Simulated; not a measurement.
# NdH2, BLYP: a self-consistent calculation at fixed positions

Program: an electronic-structure code (development build), plane waves with its own PAW datasets. The cell matches entry 1538930 of the Crystallography Open Database, at 0.978 times its volume per atom.

## Input

Lengths are in Å, energies in eV and positions fractional. Keys for the starting density, mixing and convergence are left out.

```yaml
crystal:
  lattice:
    - [0.0, 2.712067, 2.712067]
    - [2.712067, 0.0, 2.712067]
    - [2.712067, 2.712067, 0.0]
  atoms:
    - { symbol: Nd, position: [0.0, 0.0, 0.0] }
    - { symbol: H, position: [0.25, 0.25, 0.25] }
    - { symbol: H, position: [0.75, 0.75, 0.75] }
kpoints:
  mp_grid: { grid: [6, 6, 6], shift: [0.0, 0.0, 0.0] }
magnetization:
  spin_polarized: false
scf:
  occupations: { method: fermi_dirac }
  lower_state_search: "off"
hamiltonian:
  pseudopotentials: { kind: paw }
  xc: blyp
basis:
  ecutwfc: 420
```

## Result

- Free energy: -7382.9584 eV per cell, -2460.9861 eV per atom (its zero depends on the PAW datasets)
- Energy extrapolated to zero smearing: -7382.6844 eV per cell
- Valence electrons: 16
- k-points at the start of the run: 16
- Spin: not polarised

Electrons near each atom are the smooth valence density's integral over a sphere (radii in Å: Nd 1.40, H 0.66). The spheres may overlap, only waves up to 11 Å⁻¹ are summed, and the values aren't ionic charges.

| Atom | Electrons |
|---|---|
| Nd 1 | 11.52 |
| H 2 | 0.71 |
| H 3 | 0.71 |

Long-wave Fourier components of the smooth valence density, as its integral over the cell times exp(-iG·r), in electrons:

| h k l | d, Å | Re | Im |
|---|---|---|---|
| 1 1 1 | 3.132 | 6.89 | 0.00 |
| 0 0 1 | 3.132 | 6.89 | 0.00 |
| 0 1 0 | 3.132 | 6.89 | 0.00 |
| 1 0 0 | 3.132 | 6.89 | 0.00 |
| 0 1 1 | 2.712 | 4.29 | 0.00 |
| 1 0 1 | 2.712 | 4.29 | 0.00 |
| 1 1 0 | 2.712 | 4.29 | 0.00 |
| 1 1 2 | 1.918 | 3.82 | 0.00 |
| 1 2 1 | 1.918 | 3.82 | 0.00 |
| 1 -1 0 | 1.918 | 3.82 | 0.00 |
| 2 1 1 | 1.918 | 3.82 | 0.00 |
| 0 1 -1 | 1.918 | 3.82 | 0.00 |
| 1 0 -1 | 1.918 | 3.82 | 0.00 |
| 0 1 2 | 1.635 | 1.63 | 0.00 |

This state isn't known to be the ground state.
